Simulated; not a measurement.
# CsCl, r2SCAN: a self-consistent calculation at fixed positions

Program: an electronic-structure code (development build), plane waves with its own PAW datasets. The cell matches entry 9009743 of the Crystallography Open Database, at 0.971 times its volume per atom.

## Input

Lengths are in Å, energies in eV and positions fractional. Keys for the starting density, mixing and convergence are left out.

```yaml
crystal:
  lattice:
    - [4.075407, 0.0, 0.0]
    - [0.0, 4.075407, 0.0]
    - [0.0, 0.0, 4.075407]
  atoms:
    - { symbol: Cs, position: [0.0, 0.0, 0.0] }
    - { symbol: Cl, position: [0.5, 0.5, 0.5] }
kpoints:
  mp_grid: { grid: [5, 5, 5], shift: [0.5, 0.5, 0.5] }
magnetization:
  spin_polarized: false
scf:
  occupations: { method: gaussian, width: 0.0647 }
  lower_state_search: "off"
hamiltonian:
  pseudopotentials: { kind: paw }
  xc: r2scan
basis:
  ecutwfc: 500
```

## Result

- Free energy: -6773.9291 eV per cell, -3386.9646 eV per atom (its zero depends on the PAW datasets)
- Energy extrapolated to zero smearing: -6773.9291 eV per cell
- Valence electrons: 16
- k-points at the start of the run: 10
- Spin: not polarised

Electrons near each atom are the smooth valence density's integral over a sphere (radii in Å: Cs 1.40, Cl 1.28). The spheres may overlap, only waves up to 11 Å⁻¹ are summed, and the values aren't ionic charges.

| Atom | Electrons |
|---|---|
| Cs 1 | 6.69 |
| Cl 2 | 6.23 |

Long-wave Fourier components of the smooth valence density, as its integral over the cell times exp(-iG·r), in electrons:

| h k l | d, Å | Re | Im |
|---|---|---|---|
| 0 0 1 | 4.075 | -0.23 | 0.00 |
| 0 1 0 | 4.075 | -0.23 | 0.00 |
| 1 0 0 | 4.075 | -0.23 | 0.00 |
| 0 1 1 | 2.882 | 6.08 | 0.00 |
| 0 1 -1 | 2.882 | 6.08 | 0.00 |
| 1 0 1 | 2.882 | 6.08 | 0.00 |
| 1 0 -1 | 2.882 | 6.08 | 0.00 |
| 1 1 0 | 2.882 | 6.08 | 0.00 |
| 1 -1 0 | 2.882 | 6.08 | 0.00 |
| 1 1 1 | 2.353 | -0.67 | 0.00 |
| 1 1 -1 | 2.353 | -0.67 | 0.00 |
| 1 -1 1 | 2.353 | -0.67 | 0.00 |
| 1 -1 -1 | 2.353 | -0.67 | 0.00 |
| 0 0 2 | 2.038 | 2.12 | 0.00 |

This state isn't known to be the ground state.
